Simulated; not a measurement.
# Ag3Pr, r2SCAN: a self-consistent calculation at fixed positions

Program: an electronic-structure code (development build), plane waves with its own PAW datasets. The cell is a known structure type with other elements put in, at an estimated volume. It was generated, and needn't be a real material.

## Input

Lengths are in Å, energies in eV and positions fractional. Keys for the starting density, mixing and convergence are left out.

```yaml
crystal:
  lattice:
    - [4.3778, 0.0, 0.0]
    - [0.0, 4.3778, 0.0]
    - [0.0, 0.0, 4.3778]
  atoms:
    - { symbol: Ag, position: [0.0, 0.5, 0.5] }
    - { symbol: Ag, position: [0.5, 0.0, 0.5] }
    - { symbol: Ag, position: [0.5, 0.5, 0.0] }
    - { symbol: Pr, position: [0.0, 0.0, 0.0] }
kpoints:
  mp_grid: { grid: [4, 4, 4], shift: [0.0, 0.0, 0.0] }
magnetization:
  spin_polarized: false
scf:
  occupations: { method: fermi_dirac }
  lower_state_search: standard
hamiltonian:
  pseudopotentials: { kind: paw }
  xc: r2scan
basis:
  ecutwfc: 500
```

## Result

- Free energy: -29758.9261 eV per cell, -7439.7315 eV per atom (its zero depends on the PAW datasets)
- Energy extrapolated to zero smearing: -29758.7410 eV per cell
- Valence electrons: 70
- k-points at the start of the run: 36 (the crystal's symmetry wasn't imposed)
- Spin: not polarised

Electrons near each atom are the smooth valence density's integral over a sphere (radii in Å: Ag 1.40, Pr 1.40). The spheres may overlap, only waves up to 11 Å⁻¹ are summed, and the values aren't ionic charges.

| Atom | Electrons |
|---|---|
| Ag 1 | 18.13 |
| Ag 2 | 18.13 |
| Ag 3 | 18.13 |
| Pr 4 | 10.42 |

Long-wave Fourier components of the smooth valence density, as its integral over the cell times exp(-iG·r), in electrons:

| h k l | d, Å | Re | Im |
|---|---|---|---|
| 0 0 1 | 4.378 | -7.22 | 0.00 |
| 0 1 0 | 4.378 | -7.22 | 0.00 |
| 1 0 0 | 4.378 | -7.22 | 0.00 |
| 0 1 1 | 3.096 | -7.09 | 0.00 |
| 0 1 -1 | 3.096 | -7.09 | 0.00 |
| 1 0 1 | 3.096 | -7.09 | 0.00 |
| 1 0 -1 | 3.096 | -7.09 | 0.00 |
| 1 1 0 | 3.096 | -7.09 | 0.00 |
| 1 -1 0 | 3.096 | -7.09 | 0.00 |
| 1 1 1 | 2.527 | 37.0 | 0.00 |
| 1 1 -1 | 2.527 | 37.0 | 0.00 |
| 1 -1 1 | 2.527 | 37.0 | 0.00 |
| 1 -1 -1 | 2.527 | 37.0 | 0.00 |
| 0 0 2 | 2.189 | 31.2 | 0.00 |

This state isn't known to be the ground state.
